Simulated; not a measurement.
# Ta2Rb4S8Cu2, a composed functional: a self-consistent calculation at fixed positions

Program: an electronic-structure code (development build), plane waves with its own PAW datasets. The cell is a slab in vacuum. It was generated, and needn't be a real material.

## Input

Lengths are in Å, energies in eV and positions fractional. Keys for the starting density, mixing and convergence are left out.

```yaml
crystal:
  lattice:
    - [12.747843, 0.0, 0.0]
    - [0.899139, 7.333663, 0.0]
    - [0.0, 0.0, 20.96698259]
  atoms:
    - { symbol: Ta, position: [0.204986, 0.095043, 0.52662607], spin: 0.0 }
    - { symbol: Ta, position: [0.722605, 0.651912, 0.47006956], spin: 0.0 }
    - { symbol: Rb, position: [0.863151, 0.128143, 0.48957649], spin: 0.0 }
    - { symbol: Rb, position: [0.548542, 0.039863, 0.57320509], spin: 0.0 }
    - { symbol: Rb, position: [0.067009, 0.608164, 0.5093006], spin: 0.0 }
    - { symbol: Rb, position: [0.384856, 0.696296, 0.4275832], spin: 0.0 }
    - { symbol: S, position: [0.317436, 0.303557, 0.50816643], spin: 0.0 }
    - { symbol: S, position: [0.29606, 0.837947, 0.57681835], spin: 0.0 }
    - { symbol: S, position: [0.123754, 0.000179, 0.43726467], spin: 0.0 }
    - { symbol: S, position: [0.073517, 0.216408, 0.5946007], spin: 0.0 }
    - { symbol: S, position: [0.604676, 0.437815, 0.49416385], spin: 0.0 }
    - { symbol: S, position: [0.630271, 0.899025, 0.4239812], spin: 0.0 }
    - { symbol: S, position: [0.803926, 0.747692, 0.55961757], spin: 0.0 }
    - { symbol: S, position: [0.84762, 0.524, 0.4053993], spin: 0.0 }
    - { symbol: Cu, position: [0.246178, 0.216269, 0.41150773], spin: 1.0 }
    - { symbol: Cu, position: [0.686082, 0.530404, 0.59006483], spin: 1.0 }
kpoints:
  mp_grid: { grid: [2, 3, 1], shift: [0.5, 0.0, 0.0] }
magnetization:
  spin_polarized: true
scf:
  occupations: { method: fermi_dirac }
hamiltonian:
  pseudopotentials: { kind: paw }
  xc: { exchange: slater, correlation: pbe }
efield:
  axis: 3
  dipole_correction: true
basis:
  ecutwfc: 420
```

## Result

- Free energy: -51584.8974 eV per cell, -3224.0561 eV per atom (its zero depends on the PAW datasets)
- Energy extrapolated to zero smearing: -51584.8949 eV per cell
- Valence electrons: 148
- k-points at the start of the run: 3
- Spin: collinear, with every site's spin moment under 0.01 μB

Electrons near each atom are the smooth valence density's integral over a sphere (radii in Å: Ta 1.40, Rb 1.40, S 1.32, Cu 1.40). The spheres may overlap, only waves up to 11 Å⁻¹ are summed, and the values aren't ionic charges.

| Atom | Electrons |
|---|---|
| Ta 1 | 11.53 |
| Ta 2 | 11.58 |
| Rb 3 | 7.42 |
| Rb 4 | 7.42 |
| Rb 5 | 7.42 |
| Rb 6 | 7.42 |
| S 7 | 5.34 |
| S 8 | 5.21 |
| S 9 | 5.33 |
| S 10 | 5.25 |
| S 11 | 5.26 |
| S 12 | 5.29 |
| S 13 | 5.33 |
| S 14 | 5.34 |
| Cu 15 | 18.30 |
| Cu 16 | 18.25 |

Long-wave Fourier components of the smooth valence density, as its integral over the cell times exp(-iG·r), in electrons:

| h k l | d, Å | Re | Im |
|---|---|---|---|
| 0 0 1 | 20.967 | -134 | -0.10 |
| 1 0 0 | 12.653 | -4.42 | -0.73 |
| 1 0 1 | 10.833 | -8.36 | -1.84 |
| 1 0 -1 | 10.833 | 15.1 | 3.15 |
| 0 0 2 | 10.483 | 95.6 | 0.31 |
| 1 0 2 | 8.073 | 19.0 | 3.70 |
| 1 0 -2 | 8.073 | -19.7 | -4.48 |
| 0 1 0 | 7.334 | -5.22 | -5.01 |
| 0 0 3 | 6.989 | -47.1 | -0.64 |
| 0 1 1 | 6.922 | 0.05 | -0.08 |
| 0 1 -1 | 6.922 | 8.27 | 8.26 |
| 1 1 0 | 6.709 | -27.2 | -44.4 |
| 1 1 1 | 6.390 | 28.2 | 45.8 |
| 1 1 -1 | 6.390 | 19.2 | 30.9 |

This state isn't known to be the ground state.
